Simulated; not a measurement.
# K2RbS2, r2SCAN: a self-consistent calculation at fixed positions

Program: an electronic-structure code (development build), plane waves with its own PAW datasets. The cell is a known structure type with other elements put in, at an estimated volume. It was generated, and needn't be a real material.

## Input

Lengths are in Å, energies in eV and positions fractional. Keys for the starting density, mixing and convergence are left out.

```yaml
crystal:
  lattice:
    - [0.0, 0.0, 3.857936]
    - [5.03466, -3.804204, 1.928968]
    - [5.03466, 3.804204, -1.928968]
  atoms:
    - { symbol: K, position: [0.5, 0.692, 0.692] }
    - { symbol: K, position: [0.5, 0.308, 0.308] }
    - { symbol: Rb, position: [0.0, 0.0, 0.0] }
    - { symbol: S, position: [0.716, 0.784, 0.216] }
    - { symbol: S, position: [0.284, 0.216, 0.784] }
kpoints:
  mp_grid: { grid: [5, 3, 3], shift: [0.5, 0.0, 0.0] }
magnetization:
  spin_polarized: false
scf:
  occupations: { method: cold, width: 0.0776 }
  lower_state_search: "off"
hamiltonian:
  pseudopotentials: { kind: paw }
  xc: r2scan
basis:
  ecutwfc: 500
```

## Result

- Free energy: -8175.6636 eV per cell, -1635.1327 eV per atom (its zero depends on the PAW datasets)
- Energy extrapolated to zero smearing: -8175.6596 eV per cell
- Valence electrons: 39
- k-points at the start of the run: 16
- Spin: not polarised

Electrons near each atom are the smooth valence density's integral over a sphere (radii in Å: K 1.40, Rb 1.40, S 1.32). The spheres may overlap, only waves up to 11 Å⁻¹ are summed, and the values aren't ionic charges.

| Atom | Electrons |
|---|---|
| K 1 | 7.81 |
| K 2 | 7.81 |
| Rb 3 | 7.88 |
| S 4 | 5.33 |
| S 5 | 5.33 |

Long-wave Fourier components of the smooth valence density, as its integral over the cell times exp(-iG·r), in electrons:

| h k l | d, Å | Re | Im |
|---|---|---|---|
| 0 0 1 | 6.070 | 3.99 | 0.00 |
| 0 1 0 | 6.070 | 3.99 | 0.00 |
| 0 1 1 | 5.035 | 5.91 | 0.00 |
| 0 1 -1 | 3.804 | 10.5 | 0.00 |
| 1 0 -1 | 3.603 | 2.10 | 0.00 |
| 1 1 0 | 3.603 | 2.10 | 0.00 |
| 1 0 0 | 3.441 | -7.91 | 0.00 |
| 1 1 -1 | 3.441 | -7.92 | 0.00 |
| 0 1 2 | 3.071 | 14.6 | 0.00 |
| 0 2 1 | 3.071 | 14.6 | 0.00 |
| 0 0 2 | 3.035 | -8.23 | 0.00 |
| 0 2 0 | 3.035 | -8.23 | 0.00 |
| 1 0 -2 | 2.841 | 10.1 | 0.00 |
| 1 1 1 | 2.841 | 10.1 | 0.00 |

This state isn't known to be the ground state.
